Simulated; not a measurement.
# NaGdS2, PBE: a self-consistent calculation at fixed positions

Program: an electronic-structure code (development build), plane waves with its own PAW datasets. The cell is strained, with displaced atoms. It was generated, and needn't be a real material.

## Input

Lengths are in Å, energies in eV and positions fractional. Keys for the starting density, mixing and convergence are left out.

```yaml
crystal:
  lattice:
    - [4.032682, 0.031253, -0.116313]
    - [-1.989275, 3.48803, 0.055061]
    - [-2.19974, 1.146343, 6.613588]
  atoms:
    - { symbol: Na, position: [0.995609, 0.008146, 0.000393] }
    - { symbol: Gd, position: [0.517828, 0.516204, 0.502773] }
    - { symbol: S, position: [0.253919, 0.770821, 0.736754] }
    - { symbol: S, position: [0.758906, 0.242928, 0.268524] }
kpoints:
  mp_grid: { grid: [5, 5, 3], shift: [0.0, 0.5, 0.0] }
magnetization:
  spin_polarized: false
scf:
  occupations: { method: fermi_dirac }
  lower_state_search: "off"
hamiltonian:
  pseudopotentials: { kind: paw }
  xc: pbe
basis:
  ecutwfc: 420
```

## Result

- Free energy: -12622.6705 eV per cell, -3155.6676 eV per atom (its zero depends on the PAW datasets)
- Energy extrapolated to zero smearing: -12622.2594 eV per cell
- Valence electrons: 39
- k-points at the start of the run: 38
- Spin: not polarised

Electrons near each atom are the smooth valence density's integral over a sphere (radii in Å: Na 1.40, Gd 1.40, S 1.32). The spheres may overlap, only waves up to 11 Å⁻¹ are summed, and the values aren't ionic charges.

| Atom | Electrons |
|---|---|
| Na 1 | 8.27 |
| Gd 2 | 15.80 |
| S 3 | 5.36 |
| S 4 | 5.35 |

Long-wave Fourier components of the smooth valence density, as its integral over the cell times exp(-iG·r), in electrons:

| h k l | d, Å | Re | Im |
|---|---|---|---|
| 0 0 1 | 6.548 | -8.42 | 0.27 |
| 0 1 0 | 3.450 | -4.00 | 0.81 |
| 1 -1 -1 | 3.445 | -4.69 | 0.49 |
| 1 0 0 | 3.430 | -4.43 | 1.49 |
| 1 0 -1 | 3.365 | 12.0 | -0.73 |
| 0 1 1 | 3.299 | 11.9 | -1.35 |
| 0 0 2 | 3.274 | 12.1 | -0.23 |
| 1 -1 0 | 3.221 | 12.0 | 0.41 |
| 1 -1 -2 | 2.902 | 21.8 | 0.98 |
| 0 1 -1 | 2.854 | 21.3 | -1.29 |
| 1 0 1 | 2.791 | 20.8 | -1.37 |
| 1 0 -2 | 2.689 | -2.31 | 0.94 |
| 0 1 2 | 2.613 | -2.42 | 0.88 |
| 1 -1 1 | 2.539 | -2.01 | 0.71 |

This state isn't known to be the ground state.
